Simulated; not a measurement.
# Ca2Cs2Ge2, PBE with spin-orbit coupling: a self-consistent calculation at fixed positions

Program: an electronic-structure code (development build), plane waves with its own PAW datasets. The cell is a known structure type with other elements put in, at an estimated volume. It was generated, and needn't be a real material.

## Input

Lengths are in Å, energies in eV and positions fractional. Keys for the starting density, mixing and convergence are left out.

```yaml
crystal:
  lattice:
    - [5.030179, 0.0, 0.0]
    - [0.0, 5.030179, 0.0]
    - [0.0, 0.0, 8.585995]
  atoms:
    - { symbol: Ca, position: [0.0, 0.0, 0.0] }
    - { symbol: Ca, position: [0.5, 0.5, 0.0] }
    - { symbol: Cs, position: [0.5, 0.0, 0.661] }
    - { symbol: Cs, position: [0.0, 0.5, 0.339] }
    - { symbol: Ge, position: [0.5, 0.0, 0.205] }
    - { symbol: Ge, position: [0.0, 0.5, 0.795] }
kpoints:
  mp_grid: { grid: [4, 4, 2], shift: [0.5, 0.5, 0.5] }
magnetization:
  noncollinear: true
  spin_orbit: true
scf:
  occupations: { method: fermi_dirac }
hamiltonian:
  pseudopotentials: { kind: paw_fr }
  xc: pbe
basis:
  ecutwfc: 420
```

## Result

- Free energy: -23574.7405 eV per cell, -3929.1234 eV per atom (its zero depends on the PAW datasets)
- Energy extrapolated to zero smearing: -23574.5701 eV per cell
- Valence electrons: 66
- k-points at the start of the run: 3
- Spin: spinor wavefunctions, with every site's spin moment under 0.01 μB

Electrons near each atom are the smooth valence density's integral over a sphere (radii in Å: Ca 1.40, Cs 1.40, Ge 1.40). The spheres may overlap, only waves up to 11 Å⁻¹ are summed, and the values aren't ionic charges.

| Atom | Electrons |
|---|---|
| Ca 1 | 8.52 |
| Ca 2 | 8.52 |
| Cs 3 | 6.68 |
| Cs 4 | 6.68 |
| Ge 5 | 12.81 |
| Ge 6 | 12.81 |

Long-wave Fourier components of the smooth valence density, as its integral over the cell times exp(-iG·r), in electrons:

| h k l | d, Å | Re | Im |
|---|---|---|---|
| 0 0 1 | 8.586 | 17.5 | 0.00 |
| 0 1 1 | 4.340 | 0.00 | -13.7 |
| 0 1 -1 | 4.340 | 0.00 | 13.7 |
| 1 0 1 | 4.340 | 0.00 | 13.7 |
| 1 0 -1 | 4.340 | 0.00 | -13.7 |
| 0 0 2 | 4.293 | -9.71 | 0.00 |
| 1 1 0 | 3.557 | -16.6 | 0.00 |
| 1 -1 0 | 3.557 | -16.6 | 0.00 |
| 1 1 1 | 3.286 | 10.1 | 0.00 |
| 1 1 -1 | 3.286 | 10.1 | 0.00 |
| 1 -1 1 | 3.286 | 10.1 | 0.00 |
| 1 -1 -1 | 3.286 | 10.1 | 0.00 |
| 0 1 2 | 3.265 | 0.00 | -17.3 |
| 0 1 -2 | 3.265 | 0.00 | 17.3 |

A later search on this cell and these settings reached a state 4.1 meV per atom lower, so the state above isn't the ground state.
